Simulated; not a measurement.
# Cd2C2F6, r2SCAN: a self-consistent calculation at fixed positions

Program: an electronic-structure code (development build), plane waves with its own PAW datasets. The cell is a known structure type with other elements put in, then strained and with its atoms displaced. It was generated, and needn't be a real material.

## Input

Lengths are in Å, energies in eV and positions fractional. Keys for the starting density, mixing and convergence are left out.

```yaml
crystal:
  lattice:
    - [5.154868, -0.047463, -0.093464]
    - [-2.618538, 4.549746, 0.069462]
    - [-0.074697, -2.988667, 6.002459]
  atoms:
    - { symbol: Cd, position: [0.015937, 0.011953, 0.00378] }
    - { symbol: Cd, position: [0.530086, 0.041168, 0.501651] }
    - { symbol: C, position: [0.184495, 0.466455, 0.767835] }
    - { symbol: C, position: [0.74299, 0.448805, 0.219592] }
    - { symbol: F, position: [0.553121, 0.512064, 0.755453] }
    - { symbol: F, position: [0.232197, 0.78208, 0.757378] }
    - { symbol: F, position: [0.94939, 0.219113, 0.754789] }
    - { symbol: F, position: [0.475568, 0.471036, 0.210658] }
    - { symbol: F, position: [0.761807, 0.254962, 0.256243] }
    - { symbol: F, position: [0.027874, 0.789058, 0.264379] }
kpoints:
  mp_grid: { grid: [4, 5, 3], shift: [0.0, 0.0, 0.0] }
magnetization:
  spin_polarized: false
scf:
  occupations: { method: fermi_dirac }
  lower_state_search: "off"
hamiltonian:
  pseudopotentials: { kind: paw }
  xc: r2scan
basis:
  ecutwfc: 500
```

## Result

- Free energy: -21879.6024 eV per cell, -2187.9602 eV per atom (its zero depends on the PAW datasets)
- Energy extrapolated to zero smearing: -21879.4725 eV per cell
- Valence electrons: 90
- k-points at the start of the run: 31
- Spin: not polarised

Electrons near each atom are the smooth valence density's integral over a sphere (radii in Å: Cd 1.40, C 1.06, F 0.96). The spheres may overlap, only waves up to 11 Å⁻¹ are summed, and the values aren't ionic charges.

| Atom | Electrons |
|---|---|
| Cd 1 | 18.57 |
| Cd 2 | 18.64 |
| C 3 | 4.75 |
| C 4 | 5.45 |
| F 5 | 6.68 |
| F 6 | 6.72 |
| F 7 | 7.02 |
| F 8 | 6.79 |
| F 9 | 7.07 |
| F 10 | 6.73 |

Long-wave Fourier components of the smooth valence density, as its integral over the cell times exp(-iG·r), in electrons:

| h k l | d, Å | Re | Im |
|---|---|---|---|
| 0 0 1 | 6.015 | 2.59 | 0.21 |
| 1 -1 0 | 4.414 | -1.49 | -4.96 |
| 0 1 -1 | 4.380 | -0.17 | 1.93 |
| 1 0 0 | 4.289 | 1.98 | 3.39 |
| 0 1 0 | 4.060 | 17.1 | -7.17 |
| 1 0 -1 | 4.027 | 17.9 | -5.19 |
| 1 -1 1 | 3.980 | 19.0 | -0.24 |
| 1 -1 -1 | 3.248 | 41.4 | 1.94 |
| 0 1 -2 | 3.180 | 39.9 | -5.23 |
| 1 0 1 | 3.126 | 35.2 | -3.84 |
| 0 0 2 | 3.007 | -8.10 | -1.26 |
| 1 0 -2 | 2.837 | -2.88 | -3.63 |
| 0 1 1 | 2.834 | -3.65 | 1.99 |
| 1 -1 2 | 2.771 | 0.83 | -1.65 |

This state isn't known to be the ground state.
